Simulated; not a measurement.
# Sr2SbMnO6, r2SCAN: a self-consistent calculation at fixed positions

Program: an electronic-structure code (development build), plane waves with its own PAW datasets. The cell is a slab in vacuum. It was generated, and needn't be a real material.

## Input

Lengths are in Å, energies in eV and positions fractional. Keys for the starting density, mixing and convergence are left out.

```yaml
crystal:
  lattice:
    - [5.686472, 0.0, 0.0]
    - [2.744189, -4.841776, 0.0]
    - [0.0, 0.0, 20.42585789]
  atoms:
    - { symbol: Sr, position: [0.490854, 0.573243, 0.52675868] }
    - { symbol: Sr, position: [0.189969, 0.179421, 0.41613919] }
    - { symbol: Sb, position: [0.834957, 0.909535, 0.46468313] }
    - { symbol: Mn, position: [0.182164, 0.222727, 0.58386081] }
    - { symbol: O, position: [0.17217, 0.741113, 0.41669172] }
    - { symbol: O, position: [0.567542, 0.022535, 0.51712594] }
    - { symbol: O, position: [0.971573, 0.083447, 0.52239311] }
    - { symbol: O, position: [0.997371, 0.570077, 0.53705776] }
    - { symbol: O, position: [0.668889, 0.758909, 0.42202248] }
    - { symbol: O, position: [0.714769, 0.182428, 0.4197138] }
kpoints:
  mp_grid: { grid: [4, 4, 1], shift: [0.5, 0.0, 0.0] }
magnetization:
  spin_polarized: true
scf:
  occupations: { method: fermi_dirac, width: 0.0237 }
hamiltonian:
  pseudopotentials: { kind: paw }
  xc: r2scan
efield:
  axis: 3
  dipole_correction: true
basis:
  ecutwfc: 500
```

## Result

- Free energy: -20921.3478 eV per cell, -2092.1348 eV per atom (its zero depends on the PAW datasets)
- Energy extrapolated to zero smearing: -20921.3465 eV per cell
- Valence electrons: 86
- k-points at the start of the run: 8
- Spin: collinear
- Total spin moment of the cell: about 4.0 μB

Electrons near each atom are the smooth valence density's integral over a sphere (radii in Å: Sr 1.40, Sb 1.40, Mn 1.40, O 0.95). The spheres may overlap, only waves up to 11 Å⁻¹ are summed, and the values aren't ionic charges. The spin moments are the program's own, from other spheres that don't overlap.

| Atom | Electrons | Spin moment, μB |
|---|---|---|
| Sr 1 | 7.97 | 0.01 |
| Sr 2 | 7.99 | 0.00 |
| Sb 3 | 16.08 | 0.00 |
| Mn 4 | 14.05 | 3.75 |
| O 5 | 5.65 | -0.29 |
| O 6 | 5.90 | -0.07 |
| O 7 | 5.75 | -0.02 |
| O 8 | 5.64 | 0.02 |
| O 9 | 5.78 | -0.28 |
| O 10 | 5.99 | -0.20 |

Long-wave Fourier components of the smooth valence density, as the integral over the cell of the density times exp(-iG·r), in electrons:

| h k l | d, Å | Re | Im |
|---|---|---|---|
| 0 0 1 | 20.426 | -78.7 | -5.01 |
| 0 0 2 | 10.213 | 59.2 | 8.11 |
| 0 0 3 | 6.809 | -33.5 | -8.12 |
| 0 0 4 | 5.106 | 8.70 | 5.06 |
| 1 0 0 | 4.947 | 11.4 | 0.54 |
| 1 1 0 | 4.860 | -9.38 | 3.99 |
| 0 1 0 | 4.842 | 16.2 | -4.42 |
| 1 0 1 | 4.808 | -3.33 | -0.94 |
| 1 0 -1 | 4.808 | -17.1 | -3.16 |
| 1 1 1 | 4.728 | 13.2 | -9.69 |
| 1 1 -1 | 4.728 | 2.64 | 0.24 |
| 0 1 1 | 4.711 | -8.20 | -1.49 |
| 0 1 -1 | 4.711 | -21.8 | 7.36 |
| 1 0 2 | 4.452 | -5.19 | 4.14 |

This state isn't known to be the ground state.
